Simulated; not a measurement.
# Al4I2La4, a composed functional: a self-consistent calculation at fixed positions

Program: an electronic-structure code (development build), plane waves with its own PAW datasets. The cell is strained, with displaced atoms. It was generated, and needn't be a real material.

## Input

Lengths are in Å, energies in eV and positions fractional. Keys for the starting density, mixing and convergence are left out.

```yaml
crystal:
  lattice:
    - [4.44087, 0.01125, -0.0186]
    - [-2.210692, 3.788806, -0.012133]
    - [-0.0749, -0.09966, 17.349747]
  atoms:
    - { symbol: Al, position: [0.667752, 0.333101, 0.00665] }
    - { symbol: Al, position: [0.393004, 0.703472, 0.506827] }
    - { symbol: Al, position: [0.734618, 0.409505, 0.495707] }
    - { symbol: Al, position: [0.343844, 0.639604, 0.994233] }
    - { symbol: I, position: [0.392141, 0.654406, 0.254205] }
    - { symbol: I, position: [0.654244, 0.315535, 0.746691] }
    - { symbol: La, position: [0.042813, 0.043814, 0.114891] }
    - { symbol: La, position: [0.03168, 0.059996, 0.618633] }
    - { symbol: La, position: [0.041286, 0.033187, 0.383852] }
    - { symbol: La, position: [0.004441, 0.98879, 0.880041] }
kpoints:
  mp_grid: { grid: [3, 3, 1], shift: [0, 0, 0] }
magnetization:
  spin_polarized: false
scf:
  occupations: { method: fermi_dirac }
hamiltonian:
  pseudopotentials: { kind: paw }
  xc: { exchange: pbesol, correlation: pbesol, exx: { coeff: 0.33 } }
basis:
  ecutwfc: 420
```

## Result

The hybrid ran on the mesh above. Its free energy and density were then corrected to a 5×5×1 mesh, by adding the change that a PBEsol run showed between the two meshes.

- Free energy: -41858.5366 eV per cell, -4185.8537 eV per atom (its zero depends on the PAW datasets)
- Valence electrons: 90
- k-points at the start of the run: 5
- Spin: not polarised

Electrons near each atom are the smooth valence density's integral over a sphere (radii in Å: Al 1.40, I 1.40, La 1.40). The spheres may overlap, only waves up to 11 Å⁻¹ are summed, and the values aren't ionic charges.

| Atom | Electrons |
|---|---|
| Al 1 | 2.27 |
| Al 2 | 2.27 |
| Al 3 | 2.27 |
| Al 4 | 2.27 |
| I 5 | 15.15 |
| I 6 | 15.15 |
| La 7 | 8.16 |
| La 8 | 8.17 |
| La 9 | 8.15 |
| La 10 | 8.14 |

Long-wave Fourier components of the smooth valence density, as the integral over the cell of the density times exp(-iG·r), in electrons:

| h k l | d, Å | Re | Im |
|---|---|---|---|
| 0 0 1 | 17.348 | -0.79 | 0.41 |
| 0 0 2 | 8.674 | -17.5 | 0.10 |
| 0 0 3 | 5.783 | 2.07 | -0.63 |
| 0 0 4 | 4.337 | 6.05 | -0.84 |
| 1 0 0 | 3.841 | 3.25 | -1.31 |
| 1 -1 0 | 3.824 | 12.9 | 2.17 |
| 0 1 0 | 3.794 | 7.04 | -5.03 |
| 1 0 -1 | 3.761 | 18.4 | -2.64 |
| 1 0 1 | 3.740 | -17.8 | 3.08 |
| 1 -1 -1 | 3.736 | -21.1 | 4.37 |
| 1 -1 1 | 3.733 | 21.5 | -6.17 |
| 0 1 -1 | 3.715 | -19.4 | -1.30 |
| 0 1 1 | 3.698 | 20.2 | 3.00 |
| 1 0 -2 | 3.529 | 15.6 | -2.28 |

This state isn't known to be the ground state.
